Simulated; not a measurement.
# As4Sb6Ni2Ti2, RPBE +U: a self-consistent calculation at fixed positions

Program: an electronic-structure code (development build), plane waves with its own PAW datasets. The cell is a stack of two films. It was generated, and needn't be a real material.

## Input

Lengths are in Å, energies in eV and positions fractional. Keys for the starting density, mixing and convergence are left out.

```yaml
crystal:
  lattice:
    - [4.294997, 0.151397, 0.029678]
    - [-2.142829, -3.744335, 0.038756]
    - [0.142833, -0.299442, 20.259482]
  atoms:
    - { symbol: As, position: [0.188834, 0.047837, 0.121703], spin: 0.0 }
    - { symbol: As, position: [0.907715, 0.380695, 0.284604], spin: 0.0 }
    - { symbol: As, position: [0.653809, 0.803866, 0.450591], spin: 0.0 }
    - { symbol: As, position: [0.356799, 0.178643, 0.612813], spin: 0.0 }
    - { symbol: Sb, position: [0.833002, 0.38316, 0.038627], spin: 0.0 }
    - { symbol: Sb, position: [0.590739, 0.763301, 0.204284], spin: 0.0 }
    - { symbol: Sb, position: [0.296272, 0.072278, 0.37085], spin: 0.0 }
    - { symbol: Sb, position: [0.008499, 0.472731, 0.542974], spin: 0.0 }
    - { symbol: Ni, position: [0.003115, 0.394723, 0.74447], spin: 2.0 }
    - { symbol: Ni, position: [0.653956, 0.69155, 0.904682], spin: 2.0 }
    - { symbol: Ti, position: [0.638284, 0.684022, 0.790025], spin: 1.0 }
    - { symbol: Ti, position: [0.308345, 0.047593, 0.944531], spin: 1.0 }
    - { symbol: Sb, position: [0.301056, 0.992822, 0.704713], spin: 0.0 }
    - { symbol: Sb, position: [0.979843, 0.411864, 0.872437], spin: 0.0 }
kpoints:
  mp_grid: { grid: [5, 5, 1], shift: [0.5, 0.0, 0.0] }
magnetization:
  spin_polarized: true
scf:
  occupations: { method: fermi_dirac }
  lower_state_search: full
hamiltonian:
  pseudopotentials: { kind: paw }
  xc: rpbe
  hubbard:
    projectors: all-electron-ortho-atomic
    sites:
      - { species: Ni, l: d, u_eff: 6.07 }
      - { species: Ti, l: d, u_eff: 6.67 }
basis:
  ecutwfc: 420
```

## Result

- Free energy: -75086.1699 eV per cell, -5363.2978 eV per atom (its zero depends on the PAW datasets)
- Energy extrapolated to zero smearing: -75086.0660 eV per cell
- Valence electrons: 210
- k-points at the start of the run: 13
- Spin: collinear

Electrons near each atom are the smooth valence density's integral over a sphere (radii in Å: As 1.40, Sb 1.40, Ni 1.38, Ti 1.40). The spheres may overlap, only waves up to 11 Å⁻¹ are summed, and the values aren't ionic charges. The spin moments are the program's own, from other spheres that don't overlap.

| Atom | Electrons | Spin moment, μB |
|---|---|---|
| As 1 | 13.85 | -0.01 |
| As 2 | 13.86 | -0.01 |
| As 3 | 13.84 | -0.01 |
| As 4 | 14.73 | -0.01 |
| Sb 5 | 13.05 | 0.01 |
| Sb 6 | 12.96 | 0.01 |
| Sb 7 | 12.93 | 0.01 |
| Sb 8 | 12.95 | 0.01 |
| Ni 9 | 18.06 | 0.02 |
| Ni 10 | 18.20 | -0.01 |
| Ti 11 | 10.86 | -1.38 |
| Ti 12 | 10.82 | 1.48 |
| Sb 13 | 13.93 | 0.01 |
| Sb 14 | 13.51 | 0.00 |

Long-wave Fourier components of the smooth valence density, as its integral over the cell times exp(-iG·r), in electrons:

| h k l | d, Å | Re | Im |
|---|---|---|---|
| 0 0 1 | 20.251 | 10.6 | 24.1 |
| 0 0 2 | 10.126 | -11.3 | 12.8 |
| 0 0 3 | 6.750 | -4.76 | 3.33 |
| 0 0 4 | 5.063 | -3.03 | 11.4 |
| 0 0 5 | 4.050 | -19.2 | 15.2 |
| 1 -1 0 | 3.762 | -8.65 | -8.38 |
| 1 -1 -1 | 3.701 | 5.57 | 2.76 |
| 1 -1 1 | 3.697 | 6.77 | -7.66 |
| 0 1 0 | 3.665 | -7.64 | -8.43 |
| 1 0 0 | 3.651 | 9.05 | 2.41 |
| 0 1 1 | 3.626 | -4.31 | -12.0 |
| 1 0 1 | 3.611 | 9.48 | 19.8 |
| 0 1 -1 | 3.588 | -11.3 | 22.7 |
| 1 0 -1 | 3.577 | -2.59 | 9.15 |

This state isn't known to be the ground state.
